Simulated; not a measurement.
# LiCs2F6Ga, PBE: a self-consistent calculation at fixed positions

Program: an electronic-structure code (development build), plane waves with its own PAW datasets. The cell is strained, with displaced atoms. It was generated, and needn't be a real material.

## Input

Lengths are in Å, energies in eV and positions fractional. Keys for the starting density, mixing and convergence are left out.

```yaml
crystal:
  lattice:
    - [3.114555, 5.21526, 0.019516]
    - [-3.136487, 5.227923, 0.068873]
    - [-0.040172, 0.041534, 5.028565]
  atoms:
    - { symbol: Li, position: [0.979487, 0.031375, 0.5047] }
    - { symbol: Cs, position: [0.333037, 0.31714, 0.271747] }
    - { symbol: Cs, position: [0.679515, 0.670044, 0.73101] }
    - { symbol: F, position: [0.133311, 0.136327, 0.765726] }
    - { symbol: F, position: [0.717718, 0.153439, 0.779695] }
    - { symbol: F, position: [0.161863, 0.703633, 0.772084] }
    - { symbol: F, position: [0.282293, 0.859464, 0.226691] }
    - { symbol: F, position: [0.856417, 0.855307, 0.234397] }
    - { symbol: F, position: [0.869547, 0.268477, 0.231814] }
    - { symbol: Ga, position: [0.007046, 0.996225, 0.983154] }
kpoints:
  mp_grid: { grid: [4, 4, 4], shift: [0.5, 0.5, 0.5] }
magnetization:
  spin_polarized: false
scf:
  occupations: { method: fermi_dirac, width: 0.0388 }
  lower_state_search: "off"
hamiltonian:
  pseudopotentials: { kind: paw }
  xc: pbe
basis:
  ecutwfc: 420
```

## Result

- Free energy: -20190.4037 eV per cell, -2019.0404 eV per atom (its zero depends on the PAW datasets)
- Energy extrapolated to zero smearing: -20190.4037 eV per cell
- Valence electrons: 76
- k-points at the start of the run: 32
- Spin: not polarised

Electrons near each atom are the smooth valence density's integral over a sphere (radii in Å: Li 1.40, Cs 1.40, F 0.96, Ga 1.40). The spheres may overlap, only waves up to 11 Å⁻¹ are summed, and the values aren't ionic charges.

| Atom | Electrons |
|---|---|
| Li 1 | 3.86 |
| Cs 2 | 6.70 |
| Cs 3 | 6.71 |
| F 4 | 6.80 |
| F 5 | 6.75 |
| F 6 | 6.72 |
| F 7 | 6.72 |
| F 8 | 6.71 |
| F 9 | 6.74 |
| Ga 10 | 13.60 |

Long-wave Fourier components of the smooth valence density, as its integral over the cell times exp(-iG·r), in electrons:

| h k l | d, Å | Re | Im |
|---|---|---|---|
| 0 1 0 | 5.372 | 21.6 | -0.71 |
| 1 0 0 | 5.354 | 21.6 | -0.47 |
| 1 1 0 | 5.221 | 21.2 | -0.96 |
| 0 0 1 | 5.028 | 12.1 | 1.08 |
| 0 1 1 | 3.712 | 9.34 | 0.19 |
| 1 0 -1 | 3.674 | 9.82 | -1.32 |
| 1 0 1 | 3.656 | 9.07 | 0.14 |
| 1 1 1 | 3.652 | 10.9 | 2.30 |
| 0 1 -1 | 3.631 | 10.1 | 1.03 |
| 1 1 -1 | 3.592 | 9.86 | -2.10 |
| 1 -1 0 | 3.125 | 8.46 | 1.02 |
| 1 2 0 | 3.046 | 8.59 | -2.70 |
| 2 1 0 | 3.036 | 8.70 | -2.41 |
| 0 2 0 | 2.686 | -6.89 | -2.06 |

This state isn't known to be the ground state.
